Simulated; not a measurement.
# Ir2Cs2B6N6, r2SCAN: a self-consistent calculation at fixed positions

Program: an electronic-structure code (development build), plane waves with its own PAW datasets. The cell is a known structure type with other elements put in, at an estimated volume. It was generated, and needn't be a real material.

## Input

Lengths are in Å, energies in eV and positions fractional. Keys for the starting density, mixing and convergence are left out.

```yaml
crystal:
  lattice:
    - [0.0, 5.35138043, 5.35138043]
    - [5.35138043, 0.0, 5.35138043]
    - [5.35138043, 5.35138043, 0.0]
  atoms:
    - { symbol: Ir, position: [0.0, 0.0, 0.0] }
    - { symbol: Ir, position: [0.5, 0.5, 0.5] }
    - { symbol: Cs, position: [0.25, 0.25, 0.25] }
    - { symbol: Cs, position: [0.75, 0.75, 0.75] }
    - { symbol: B, position: [0.68214, 0.31786, 0.31786] }
    - { symbol: B, position: [0.31786, 0.68214, 0.31786] }
    - { symbol: B, position: [0.31786, 0.68214, 0.68214] }
    - { symbol: B, position: [0.68214, 0.31786, 0.68214] }
    - { symbol: B, position: [0.31786, 0.31786, 0.68214] }
    - { symbol: B, position: [0.68214, 0.68214, 0.31786] }
    - { symbol: "N", position: [0.79359, 0.20641, 0.20641] }
    - { symbol: "N", position: [0.20641, 0.79359, 0.20641] }
    - { symbol: "N", position: [0.20641, 0.79359, 0.79359] }
    - { symbol: "N", position: [0.79359, 0.20641, 0.79359] }
    - { symbol: "N", position: [0.20641, 0.20641, 0.79359] }
    - { symbol: "N", position: [0.79359, 0.79359, 0.20641] }
kpoints:
  mp_grid: { grid: [3, 3, 3], shift: [0.0, 0.0, 0.0] }
magnetization:
  spin_polarized: false
scf:
  occupations: { method: fermi_dirac, width: 0.1313 }
  lower_state_search: "off"
hamiltonian:
  pseudopotentials: { kind: paw }
  xc: r2scan
basis:
  ecutwfc: 500
```

## Result

- Free energy: -38511.6054 eV per cell, -2406.9753 eV per atom (its zero depends on the PAW datasets)
- Energy extrapolated to zero smearing: -38511.2499 eV per cell
- Valence electrons: 100
- k-points at the start of the run: 4
- Spin: not polarised

Electrons near each atom are the smooth valence density's integral over a sphere (radii in Å: Ir 1.40, Cs 1.40, B 1.15, N 1.02). The spheres may overlap, only waves up to 11 Å⁻¹ are summed, and the values aren't ionic charges.

| Atom | Electrons |
|---|---|
| Ir 1 | 15.46 |
| Ir 2 | 17.30 |
| Cs 3 | 6.66 |
| Cs 4 | 6.66 |
| B 5 | 4.26 |
| B 6 | 4.26 |
| B 7 | 4.26 |
| B 8 | 4.26 |
| B 9 | 4.26 |
| B 10 | 4.26 |
| N 11 | 5.14 |
| N 12 | 5.14 |
| N 13 | 5.14 |
| N 14 | 5.14 |
| N 15 | 5.14 |
| N 16 | 5.14 |

Long-wave Fourier components of the smooth valence density, as its integral over the cell times exp(-iG·r), in electrons:

| h k l | d, Å | Re | Im |
|---|---|---|---|
| 0 0 1 | 6.179 | 1.19 | 0.00 |
| 0 1 0 | 6.179 | 1.19 | 0.00 |
| 1 0 0 | 6.179 | 1.19 | 0.00 |
| 1 1 1 | 6.179 | 1.19 | 0.00 |
| 0 1 1 | 5.351 | 32.5 | 0.00 |
| 1 0 1 | 5.351 | 32.5 | 0.00 |
| 1 1 0 | 5.351 | 32.5 | 0.00 |
| 0 1 -1 | 3.784 | 25.5 | 0.00 |
| 1 0 -1 | 3.784 | 25.5 | 0.00 |
| 1 1 2 | 3.784 | 25.5 | 0.00 |
| 1 2 1 | 3.784 | 25.5 | 0.00 |
| 1 -1 0 | 3.784 | 25.5 | 0.00 |
| 2 1 1 | 3.784 | 25.5 | 0.00 |
| 0 2 1 | 3.227 | -1.40 | 0.00 |

This state isn't known to be the ground state.
